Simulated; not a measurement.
# AuTmSn, r2SCAN: a self-consistent calculation at fixed positions

Program: an electronic-structure code (development build), plane waves with its own PAW datasets. The cell is a slab in vacuum. It was generated, and needn't be a real material.

## Input

Lengths are in Å, energies in eV and positions fractional. Keys for the starting density, mixing and convergence are left out.

```yaml
crystal:
  lattice:
    - [4.607377, 0.0, 0.0]
    - [2.442845, 4.047708, 0.0]
    - [0.0, 0.0, 14.057675]
  atoms:
    - { symbol: Au, position: [0.408077, 0.403063, 0.130621] }
    - { symbol: Tm, position: [0.727122, 0.766723, 0.198928] }
    - { symbol: Sn, position: [0.083501, 0.084774, 0.065662] }
kpoints:
  mp_grid: { grid: [5, 5, 1], shift: [0.5, 0.5, 0.0] }
magnetization:
  spin_polarized: false
scf:
  occupations: { method: fermi_dirac }
  lower_state_search: standard
hamiltonian:
  pseudopotentials: { kind: paw }
  xc: r2scan
basis:
  ecutwfc: 500
```

## Result

- Free energy: -32124.3158 eV per cell, -10708.1053 eV per atom (its zero depends on the PAW datasets)
- Energy extrapolated to zero smearing: -32124.1348 eV per cell
- Valence electrons: 56
- k-points at the start of the run: 13
- Spin: not polarised

Electrons near each atom are the smooth valence density's integral over a sphere (radii in Å: Au 1.40, Tm 1.40, Sn 1.40). The spheres may overlap, only waves up to 11 Å⁻¹ are summed, and the values aren't ionic charges.

| Atom | Electrons |
|---|---|
| Au 1 | 17.99 |
| Tm 2 | 20.88 |
| Sn 3 | 12.21 |

Long-wave Fourier components of the smooth valence density, as its integral over the cell times exp(-iG·r), in electrons:

| h k l | d, Å | Re | Im |
|---|---|---|---|
| 0 0 1 | 14.058 | 32.3 | -40.3 |
| 0 0 2 | 7.029 | -9.62 | -39.1 |
| 0 0 3 | 4.686 | -24.4 | -8.99 |
| 1 1 0 | 4.063 | -7.68 | 3.96 |
| 0 1 0 | 4.048 | -1.29 | 4.55 |
| 1 0 0 | 3.945 | -5.94 | 4.92 |
| 1 1 1 | 3.903 | 7.88 | 11.9 |
| 1 1 -1 | 3.903 | -3.16 | -10.2 |
| 0 1 1 | 3.890 | 9.28 | -1.11 |
| 0 1 -1 | 3.890 | -8.35 | -7.74 |
| 1 0 1 | 3.798 | 7.89 | 3.52 |
| 1 0 -1 | 3.798 | -10.1 | -11.6 |
| 1 1 2 | 3.518 | 22.3 | -3.76 |
| 1 1 -2 | 3.518 | 10.4 | -7.82 |

This state isn't known to be the ground state.
